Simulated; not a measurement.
# P4B2Rb6, PBE: a self-consistent calculation at fixed positions

Program: an electronic-structure code (development build), plane waves with its own PAW datasets. The cell is a known structure type with other elements put in, then strained and with its atoms displaced. It was generated, and needn't be a real material.

## Input

Lengths are in Å, energies in eV and positions fractional. Keys for the starting density, mixing and convergence are left out.

```yaml
crystal:
  lattice:
    - [4.636002, 4.466813, 0.06755]
    - [4.654442, -4.485895, 0.137249]
    - [3.110434, 0.059682, -8.606295]
  atoms:
    - { symbol: P, position: [0.095078, 0.652477, 0.641667] }
    - { symbol: P, position: [0.345622, 0.900709, 0.858507] }
    - { symbol: P, position: [0.901506, 0.352014, 0.357506] }
    - { symbol: P, position: [0.654359, 0.095555, 0.141959] }
    - { symbol: B, position: [0.22205, 0.784112, 0.747952] }
    - { symbol: B, position: [0.780375, 0.223525, 0.25118] }
    - { symbol: Rb, position: [0.15625, 0.848223, 0.249479] }
    - { symbol: Rb, position: [0.851613, 0.153787, 0.749655] }
    - { symbol: Rb, position: [0.342947, 0.243239, 0.52185] }
    - { symbol: Rb, position: [0.756874, 0.652308, 0.982955] }
    - { symbol: Rb, position: [0.648479, 0.76232, 0.482163] }
    - { symbol: Rb, position: [0.2485, 0.348667, 0.015735] }
kpoints:
  mp_grid: { grid: [3, 3, 2], shift: [0.0, 0.5, 0.5] }
magnetization:
  spin_polarized: false
scf:
  occupations: { method: fermi_dirac }
  lower_state_search: "off"
hamiltonian:
  pseudopotentials: { kind: paw }
  xc: pbe
basis:
  ecutwfc: 420
```

## Result

- Free energy: -22942.8679 eV per cell, -1911.9057 eV per atom (its zero depends on the PAW datasets)
- Energy extrapolated to zero smearing: -22942.8678 eV per cell
- Valence electrons: 80
- k-points at the start of the run: 9
- Spin: not polarised

Electrons near each atom are the smooth valence density's integral over a sphere (radii in Å: P 1.39, B 1.15, Rb 1.40). The spheres may overlap, only waves up to 11 Å⁻¹ are summed, and the values aren't ionic charges.

| Atom | Electrons |
|---|---|
| P 1 | 4.71 |
| P 2 | 4.77 |
| P 3 | 4.75 |
| P 4 | 4.71 |
| B 5 | 3.17 |
| B 6 | 3.15 |
| Rb 7 | 7.47 |
| Rb 8 | 7.48 |
| Rb 9 | 7.49 |
| Rb 10 | 7.48 |
| Rb 11 | 7.48 |
| Rb 12 | 7.48 |

Long-wave Fourier components of the smooth valence density, as its integral over the cell times exp(-iG·r), in electrons:

| h k l | d, Å | Re | Im |
|---|---|---|---|
| 0 0 1 | 8.672 | 0.01 | 0.24 |
| 0 1 0 | 6.306 | 3.80 | 0.09 |
| 1 0 0 | 6.250 | 3.57 | -0.36 |
| 1 0 1 | 5.760 | 3.52 | 0.38 |
| 0 1 1 | 5.728 | -3.32 | 0.03 |
| 0 1 -1 | 4.642 | -0.54 | 0.00 |
| 1 0 -1 | 4.581 | -0.40 | -0.10 |
| 1 1 1 | 4.557 | 0.29 | 0.19 |
| 1 -1 0 | 4.476 | -1.55 | 0.21 |
| 1 1 0 | 4.403 | -4.17 | -0.39 |
| 0 0 2 | 4.336 | 4.40 | -0.28 |
| 1 0 2 | 4.040 | -16.7 | 0.05 |
| 0 1 2 | 4.003 | -16.3 | -0.03 |
| 1 -1 1 | 4.002 | -4.24 | 0.00 |

This state isn't known to be the ground state.
